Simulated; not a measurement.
# Li6Al4Si6, PBE: a self-consistent calculation at fixed positions

Program: an electronic-structure code (development build), plane waves with its own PAW datasets. The cell is a known structure type with other elements put in, then strained and with its atoms displaced. It was generated, and needn't be a real material.

## Input

Lengths are in Å, energies in eV and positions fractional. Keys for the starting density, mixing and convergence are left out.

```yaml
crystal:
  lattice:
    - [4.663809, -0.075573, -0.003125]
    - [-1.336908, 6.113584, -0.014922]
    - [-2.036425, -1.866516, 6.829586]
  atoms:
    - { symbol: Li, position: [0.030073, 0.285925, 0.409904] }
    - { symbol: Li, position: [0.959138, 0.698512, 0.580853] }
    - { symbol: Li, position: [0.119855, 0.323383, 0.059571] }
    - { symbol: Li, position: [0.853378, 0.66048, 0.942316] }
    - { symbol: Li, position: [0.344182, 0.016291, 0.218439] }
    - { symbol: Li, position: [0.627721, 0.987052, 0.771113] }
    - { symbol: Al, position: [0.09041, 0.650396, 0.28106] }
    - { symbol: Al, position: [0.928285, 0.338954, 0.708085] }
    - { symbol: Al, position: [0.399818, 0.672855, 0.036364] }
    - { symbol: Al, position: [0.592485, 0.320544, 0.965203] }
    - { symbol: Si, position: [0.282861, 0.062482, 0.544597] }
    - { symbol: Si, position: [0.72854, 0.958637, 0.469674] }
    - { symbol: Si, position: [0.547274, 0.425528, 0.354336] }
    - { symbol: Si, position: [0.458287, 0.602607, 0.661361] }
    - { symbol: Si, position: [0.844889, 0.01016, 0.116498] }
    - { symbol: Si, position: [0.158147, 0.986543, 0.893043] }
kpoints:
  mp_grid: { grid: [4, 3, 3], shift: [0.5, 0.5, 0.0] }
magnetization:
  spin_polarized: false
scf:
  occupations: { method: fermi_dirac }
  lower_state_search: "off"
hamiltonian:
  pseudopotentials: { kind: paw }
  xc: pbe
basis:
  ecutwfc: 420
```

## Result

- Free energy: -7187.4641 eV per cell, -449.2165 eV per atom (its zero depends on the PAW datasets)
- Energy extrapolated to zero smearing: -7187.3748 eV per cell
- Valence electrons: 54
- k-points at the start of the run: 18
- Spin: not polarised

Electrons near each atom are the smooth valence density's integral over a sphere (radii in Å: Li 1.40, Al 1.40, Si 1.40). The spheres may overlap, only waves up to 11 Å⁻¹ are summed, and the values aren't ionic charges.

| Atom | Electrons |
|---|---|
| Li 1 | 3.78 |
| Li 2 | 3.73 |
| Li 3 | 3.92 |
| Li 4 | 3.91 |
| Li 5 | 3.86 |
| Li 6 | 3.94 |
| Al 7 | 2.22 |
| Al 8 | 2.25 |
| Al 9 | 2.40 |
| Al 10 | 2.39 |
| Si 11 | 3.53 |
| Si 12 | 3.56 |
| Si 13 | 3.36 |
| Si 14 | 3.36 |
| Si 15 | 3.57 |
| Si 16 | 3.55 |

Long-wave Fourier components of the smooth valence density, as its integral over the cell times exp(-iG·r), in electrons:

| h k l | d, Å | Re | Im |
|---|---|---|---|
| 0 0 1 | 6.823 | -0.27 | 0.11 |
| 0 1 0 | 5.864 | 3.60 | -0.23 |
| 0 1 -1 | 5.196 | 3.42 | 0.01 |
| 1 0 -1 | 4.331 | 3.40 | 0.44 |
| 1 0 0 | 4.283 | 2.39 | 0.05 |
| 1 -1 0 | 4.088 | 1.50 | 0.20 |
| 0 1 1 | 3.950 | -3.03 | 0.20 |
| 1 -1 -1 | 3.722 | 0.35 | 0.11 |
| 0 0 2 | 3.412 | 3.35 | -0.49 |
| 0 1 -2 | 3.372 | -3.84 | 0.41 |
| 1 -1 1 | 3.324 | 1.04 | -0.59 |
| 1 1 -1 | 3.286 | 1.04 | 0.05 |
| 1 0 -2 | 3.243 | 6.94 | 0.70 |
| 1 0 1 | 3.184 | -2.57 | -0.91 |

This state isn't known to be the ground state.
